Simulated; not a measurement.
# Mn3TaN, a composed functional: a self-consistent calculation at fixed positions

Program: an electronic-structure code (development build), plane waves with its own PAW datasets. The cell is a known structure type with other elements put in, then strained and with its atoms displaced. It was generated, and needn't be a real material.

## Input

Lengths are in Å, energies in eV and positions fractional. Keys for the starting density, mixing and convergence are left out.

```yaml
crystal:
  lattice:
    - [3.907976, 0.034031, 0.078774]
    - [0.034031, 3.89684, -0.020431]
    - [0.078774, -0.020431, 3.997919]
  atoms:
    - { symbol: Mn, position: [0.008758, 0.512073, 0.521173] }
    - { symbol: Mn, position: [0.498832, 0.020377, 0.4991] }
    - { symbol: Mn, position: [0.49409, 0.496627, 0.993615] }
    - { symbol: Ta, position: [0.012217, 0.008802, 0.006715] }
    - { symbol: "N", position: [0.501589, 0.476857, 0.490072] }
kpoints:
  mp_grid: { grid: [5, 5, 5], shift: [0.0, 0.5, 0.0] }
magnetization:
  spin_polarized: false
scf:
  occupations: { method: fermi_dirac }
  lower_state_search: "off"
hamiltonian:
  pseudopotentials: { kind: paw }
  xc: { exchange: { pbe: 0.45, slater: 0.55 }, correlation: lyp }
basis:
  ecutwfc: 420
```

## Result

- Free energy: -21671.6804 eV per cell, -4334.3361 eV per atom (its zero depends on the PAW datasets)
- Energy extrapolated to zero smearing: -21671.6064 eV per cell
- Valence electrons: 63
- k-points at the start of the run: 63
- Spin: not polarised

Electrons near each atom are the smooth valence density's integral over a sphere (radii in Å: Mn 1.40, Ta 1.40, N 1.02). The spheres may overlap, only waves up to 11 Å⁻¹ are summed, and the values aren't ionic charges.

| Atom | Electrons |
|---|---|
| Mn 1 | 15.14 |
| Mn 2 | 15.31 |
| Mn 3 | 15.06 |
| Ta 4 | 11.15 |
| N 5 | 5.12 |

Long-wave Fourier components of the smooth valence density, as its integral over the cell times exp(-iG·r), in electrons:

| h k l | d, Å | Re | Im |
|---|---|---|---|
| 0 0 1 | 3.995 | -7.22 | 1.43 |
| 1 0 0 | 3.905 | -7.34 | -1.83 |
| 0 1 0 | 3.896 | -7.34 | -1.92 |
| 1 0 1 | 2.850 | -0.72 | 0.69 |
| 0 1 -1 | 2.805 | -0.88 | 2.30 |
| 1 1 0 | 2.783 | -0.91 | 2.75 |
| 0 1 1 | 2.774 | -1.20 | -1.38 |
| 1 0 -1 | 2.739 | -1.01 | -1.17 |
| 1 -1 0 | 2.734 | -0.99 | -2.01 |
| 1 1 1 | 2.306 | 27.1 | -3.67 |
| 1 -1 1 | 2.295 | 27.3 | 0.69 |
| 1 1 -1 | 2.262 | 26.9 | -1.48 |
| 1 -1 -1 | 2.220 | 26.3 | 2.77 |
| 0 0 2 | 1.998 | 27.5 | -1.27 |

This state isn't known to be the ground state.
